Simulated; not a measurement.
# O4ClNdBi2, r2SCAN: a self-consistent calculation at fixed positions

Program: an electronic-structure code (development build), plane waves with its own PAW datasets. The cell is a known structure type with other elements put in, at an estimated volume. It was generated, and needn't be a real material.

## Input

Lengths are in Å, energies in eV and positions fractional. Keys for the starting density, mixing and convergence are left out.

```yaml
crystal:
  lattice:
    - [3.825314, 0.0, 0.0]
    - [0.0, 3.825314, 0.0]
    - [0.0, 0.0, 9.006053]
  atoms:
    - { symbol: O, position: [0.5, 0.0, 0.847] }
    - { symbol: O, position: [0.0, 0.5, 0.847] }
    - { symbol: O, position: [0.5, 0.0, 0.153] }
    - { symbol: O, position: [0.0, 0.5, 0.153] }
    - { symbol: Cl, position: [0.0, 0.0, 0.5] }
    - { symbol: Nd, position: [0.0, 0.0, 0.0] }
    - { symbol: Bi, position: [0.5, 0.5, 0.7265] }
    - { symbol: Bi, position: [0.5, 0.5, 0.2735] }
kpoints:
  mp_grid: { grid: [5, 5, 2], shift: [0.0, 0.0, 0.5] }
magnetization:
  spin_polarized: false
scf:
  occupations: { method: fermi_dirac }
  lower_state_search: standard
hamiltonian:
  pseudopotentials: { kind: paw }
  xc: r2scan
basis:
  ecutwfc: 500
```

## Result

- Free energy: -35528.9445 eV per cell, -4441.1181 eV per atom (its zero depends on the PAW datasets)
- Energy extrapolated to zero smearing: -35528.7417 eV per cell
- Valence electrons: 75
- k-points at the start of the run: 25 (the crystal's symmetry wasn't imposed)
- Spin: not polarised

Electrons near each atom are the smooth valence density's integral over a sphere (radii in Å: O 0.95, Cl 1.28, Nd 1.40, Bi 1.40). The spheres may overlap, only waves up to 11 Å⁻¹ are summed, and the values aren't ionic charges.

| Atom | Electrons |
|---|---|
| O 1 | 5.78 |
| O 2 | 5.78 |
| O 3 | 5.78 |
| O 4 | 5.78 |
| Cl 5 | 6.20 |
| Nd 6 | 11.69 |
| Bi 7 | 12.77 |
| Bi 8 | 12.77 |

Long-wave Fourier components of the smooth valence density, as its integral over the cell times exp(-iG·r), in electrons:

| h k l | d, Å | Re | Im |
|---|---|---|---|
| 0 0 1 | 9.006 | 15.4 | 0.00 |
| 0 0 2 | 4.503 | -13.1 | 0.00 |
| 0 1 0 | 3.825 | -6.13 | 0.00 |
| 1 0 0 | 3.825 | -6.13 | 0.00 |
| 0 1 1 | 3.521 | 6.38 | 0.00 |
| 0 1 -1 | 3.521 | 6.38 | 0.00 |
| 1 0 1 | 3.521 | 6.38 | 0.00 |
| 1 0 -1 | 3.521 | 6.38 | 0.00 |
| 0 0 3 | 3.002 | -7.79 | 0.00 |
| 0 1 2 | 2.915 | 24.3 | 0.00 |
| 0 1 -2 | 2.915 | 24.3 | 0.00 |
| 1 0 2 | 2.915 | 24.3 | 0.00 |
| 1 0 -2 | 2.915 | 24.3 | 0.00 |
| 1 1 0 | 2.705 | 5.73 | 0.00 |

This state isn't known to be the ground state.
